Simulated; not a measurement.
# GeS4SrDy2, a composed functional +U: a self-consistent calculation at fixed positions

Program: an electronic-structure code (development build), plane waves with its own PAW datasets. The cell is a known structure type with other elements put in, at an estimated volume. It was generated, and needn't be a real material.

## Input

Lengths are in Å, energies in eV and positions fractional. Keys for the starting density, mixing and convergence are left out.

```yaml
crystal:
  lattice:
    - [-3.483676, 3.483676, 4.12748]
    - [3.483676, -3.483676, 4.12748]
    - [3.483676, 3.483676, -4.12748]
  atoms:
    - { symbol: Ge, position: [0.5, 0.5, 0.0] }
    - { symbol: S, position: [0.14205, 0.53335, 0.0] }
    - { symbol: S, position: [0.46665, 0.46665, 0.6087] }
    - { symbol: S, position: [0.53335, 0.14205, 0.0] }
    - { symbol: S, position: [0.85795, 0.85795, 0.3913] }
    - { symbol: Sr, position: [0.0, 0.0, 0.0] }
    - { symbol: Dy, position: [0.75, 0.25, 0.5] }
    - { symbol: Dy, position: [0.25, 0.75, 0.5] }
kpoints:
  mp_grid: { grid: [4, 4, 4], shift: [0.0, 0.0, 0.0] }
magnetization:
  spin_polarized: false
scf:
  occupations: { method: fermi_dirac, width: 0.0189 }
hamiltonian:
  pseudopotentials: { kind: paw }
  xc: { exchange: rpbe, correlation: lda }
  hubbard:
    projectors: all-electron-ortho-atomic
    sites: [{ species: Dy, l: f, u_eff: 6.19 }]
basis:
  ecutwfc: 420
```

## Result

- Free energy: -33005.9501 eV per cell, -4125.7438 eV per atom (its zero depends on the PAW datasets)
- Energy extrapolated to zero smearing: -33005.9501 eV per cell
- Valence electrons: 88
- k-points at the start of the run: 36 (the crystal's symmetry wasn't imposed)
- Spin: not polarised

Electrons near each atom are the smooth valence density's integral over a sphere (radii in Å: Ge 1.40, S 1.32, Sr 1.40, Dy 1.40). The spheres may overlap, only waves up to 11 Å⁻¹ are summed, and the values aren't ionic charges.

| Atom | Electrons |
|---|---|
| Ge 1 | 13.06 |
| S 2 | 5.55 |
| S 3 | 5.55 |
| S 4 | 5.55 |
| S 5 | 5.55 |
| Sr 6 | 7.95 |
| Dy 7 | 18.14 |
| Dy 8 | 18.14 |

Eigenvalues of the Hubbard occupation matrices (for one spin):

- Dy 7 4f: 0.00 0.01 0.98 0.99 0.99 0.99 1.00
- Dy 8 4f: 0.00 0.01 0.98 0.99 0.99 0.99 1.00

Long-wave Fourier components of the smooth valence density, as its integral over the cell times exp(-iG·r), in electrons:

| h k l | d, Å | Re | Im |
|---|---|---|---|
| 0 1 0 | 5.324 | -8.16 | 0.00 |
| 0 1 -1 | 5.324 | -8.16 | 0.00 |
| 1 0 0 | 5.324 | -8.16 | 0.00 |
| 1 0 -1 | 5.324 | -8.16 | 0.00 |
| 0 0 1 | 4.927 | -11.9 | 0.00 |
| 1 -1 0 | 4.927 | -11.9 | 0.00 |
| 1 1 -1 | 4.128 | -20.9 | 0.00 |
| 1 -1 1 | 3.484 | 33.2 | 0.00 |
| 1 -1 -1 | 3.484 | 33.2 | 0.00 |
| 0 2 -1 | 3.164 | 41.0 | -9.56 |
| 1 1 0 | 3.164 | 41.0 | 9.56 |
| 1 1 -2 | 3.164 | 41.0 | 9.56 |
| 2 0 -1 | 3.164 | 41.0 | -9.56 |
| 2 -1 -1 | 2.915 | -3.55 | 5.26 |

This state isn't known to be the ground state.
